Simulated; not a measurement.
# Cd3Br, HSE06: a self-consistent calculation at fixed positions

Program: an electronic-structure code (development build), plane waves with its own PAW datasets. The cell is a known structure type with other elements put in, then strained and with its atoms displaced. It was generated, and needn't be a real material.

## Input

Lengths are in Å, energies in eV and positions fractional. Keys for the starting density, mixing and convergence are left out.

```yaml
crystal:
  lattice:
    - [4.444942, 0.010705, 0.008112]
    - [0.010705, 4.45684, 0.00918]
    - [0.008112, 0.00918, 4.458594]
  atoms:
    - { symbol: Cd, position: [0.989778, 0.491929, 0.499703] }
    - { symbol: Cd, position: [0.50216, 0.991314, 0.499041] }
    - { symbol: Cd, position: [0.503927, 0.500482, 0.983926] }
    - { symbol: Br, position: [0.007333, 0.001706, 0.993856] }
kpoints:
  mp_grid: { grid: [3, 3, 3], shift: [0, 0, 0] }
magnetization:
  spin_polarized: false
scf:
  occupations: { method: gaussian, width: 0.1623 }
hamiltonian:
  pseudopotentials: { kind: paw }
  xc: hse06
basis:
  ecutwfc: 420
```

## Result

The hybrid ran on the mesh above. Its free energy and density were then corrected to a 4×4×4 mesh, by adding the change that a PBE run showed between the two meshes.

- Free energy: -27558.7233 eV per cell, -6889.6808 eV per atom (its zero depends on the PAW datasets)
- Valence electrons: 67
- k-points at the start of the run: 14
- Spin: not polarised

Electrons near each atom are the smooth valence density's integral over a sphere (radii in Å: Cd 1.40, Br 1.40). The spheres may overlap, only waves up to 11 Å⁻¹ are summed, and the values aren't ionic charges.

| Atom | Electrons |
|---|---|
| Cd 1 | 18.72 |
| Cd 2 | 18.68 |
| Cd 3 | 18.68 |
| Br 4 | 6.11 |

Long-wave Fourier components of the smooth valence density, as its integral over the cell times exp(-iG·r), in electrons:

| h k l | d, Å | Re | Im |
|---|---|---|---|
| 0 0 1 | 4.458 | -11.9 | 1.71 |
| 0 1 0 | 4.457 | -11.8 | 0.07 |
| 1 0 0 | 4.445 | -11.8 | 1.47 |
| 0 1 1 | 3.159 | -10.6 | -1.39 |
| 1 1 0 | 3.155 | -10.7 | -2.73 |
| 1 0 1 | 3.154 | -10.7 | -2.11 |
| 0 1 -1 | 3.146 | -10.6 | 1.29 |
| 1 0 -1 | 3.142 | -10.6 | 0.34 |
| 1 -1 0 | 3.140 | -10.7 | 0.34 |
| 1 1 1 | 2.582 | 38.0 | 2.80 |
| 1 1 -1 | 2.569 | 37.8 | 0.03 |
| 1 -1 -1 | 2.567 | 37.8 | -2.36 |
| 1 -1 1 | 2.567 | 37.8 | 0.40 |
| 0 0 2 | 2.229 | 32.5 | 2.36 |

This state isn't known to be the ground state.
